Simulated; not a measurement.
# Hf4Pd4Al2, r2SCAN +U: a self-consistent calculation at fixed positions

Program: an electronic-structure code (development build), plane waves with its own PAW datasets. The cell is a known structure type with other elements put in, then strained and with its atoms displaced. It was generated, and needn't be a real material.

## Input

Lengths are in Å, energies in eV and positions fractional. Keys for the starting density, mixing and convergence are left out.

```yaml
crystal:
  lattice:
    - [-4.85679, -0.013023, 2.842551]
    - [4.830827, 0.018913, 2.79781]
    - [0.01091, 7.200909, 2.827773]
  atoms:
    - { symbol: Hf, position: [0.302099, 0.635786, 0.106511] }
    - { symbol: Hf, position: [0.77343, 0.406824, 0.892517] }
    - { symbol: Hf, position: [0.378801, 0.543855, 0.608322] }
    - { symbol: Hf, position: [0.147628, 0.992233, 0.410618] }
    - { symbol: Pd, position: [0.723279, 0.038646, 0.257416] }
    - { symbol: Pd, position: [0.311729, 0.989486, 0.739467] }
    - { symbol: Pd, position: [0.812729, 0.984863, 0.746631] }
    - { symbol: Pd, position: [0.742739, 0.553552, 0.2527] }
    - { symbol: Al, position: [0.019881, 0.012228, 0.001504] }
    - { symbol: Al, position: [0.755363, 0.24512, 0.514808] }
kpoints:
  mp_grid: { grid: [4, 4, 3], shift: [0.5, 0.5, 0.0] }
magnetization:
  spin_polarized: false
scf:
  occupations: { method: fermi_dirac }
  lower_state_search: "off"
hamiltonian:
  pseudopotentials: { kind: paw }
  xc: r2scan
  hubbard: { projectors: atomic, sites: [{ species: Pd, l: d, u_eff: 2.29 }] }
basis:
  ecutwfc: 500
```

## Result

- Free energy: -91959.3528 eV per cell, -9195.9353 eV per atom (its zero depends on the PAW datasets)
- Energy extrapolated to zero smearing: -91959.2093 eV per cell
- Valence electrons: 182
- k-points at the start of the run: 24
- Spin: not polarised

Electrons near each atom are the smooth valence density's integral over a sphere (radii in Å: Hf 1.40, Pd 1.40, Al 1.40). The spheres may overlap, only waves up to 11 Å⁻¹ are summed, and the values aren't ionic charges.

| Atom | Electrons |
|---|---|
| Hf 1 | 23.61 |
| Hf 2 | 23.65 |
| Hf 3 | 23.67 |
| Hf 4 | 23.65 |
| Pd 5 | 17.55 |
| Pd 6 | 17.64 |
| Pd 7 | 17.65 |
| Pd 8 | 17.55 |
| Al 9 | 2.43 |
| Al 10 | 2.66 |

Eigenvalues of the Hubbard occupation matrices (for one spin):

- Pd 5 4d: 0.95 0.97 0.97 0.98 0.98
- Pd 6 4d: 0.96 0.97 0.97 0.98 0.98
- Pd 7 4d: 0.96 0.97 0.97 0.98 0.98
- Pd 8 4d: 0.95 0.97 0.97 0.98 0.98

Long-wave Fourier components of the smooth valence density, as its integral over the cell times exp(-iG·r), in electrons:

| h k l | d, Å | Re | Im |
|---|---|---|---|
| 0 0 1 | 7.198 | -3.91 | 2.59 |
| 1 -1 0 | 4.844 | -2.16 | 2.98 |
| 1 0 0 | 4.636 | -7.88 | -0.15 |
| 1 0 1 | 4.631 | 3.85 | 17.5 |
| 0 1 1 | 4.607 | -13.9 | 1.82 |
| 0 1 0 | 4.593 | 0.45 | 13.2 |
| 1 -1 -1 | 4.031 | -33.7 | 3.74 |
| 1 -1 1 | 4.006 | -32.9 | 1.65 |
| 0 0 2 | 3.599 | -30.0 | -2.27 |
| 1 0 -1 | 3.429 | -3.39 | 28.3 |
| 1 0 2 | 3.424 | -32.2 | -1.88 |
| 0 1 2 | 3.422 | 1.38 | 28.0 |
| 0 1 -1 | 3.404 | -35.9 | -2.76 |
| 1 -1 -2 | 2.898 | -50.3 | 0.27 |

This state isn't known to be the ground state.
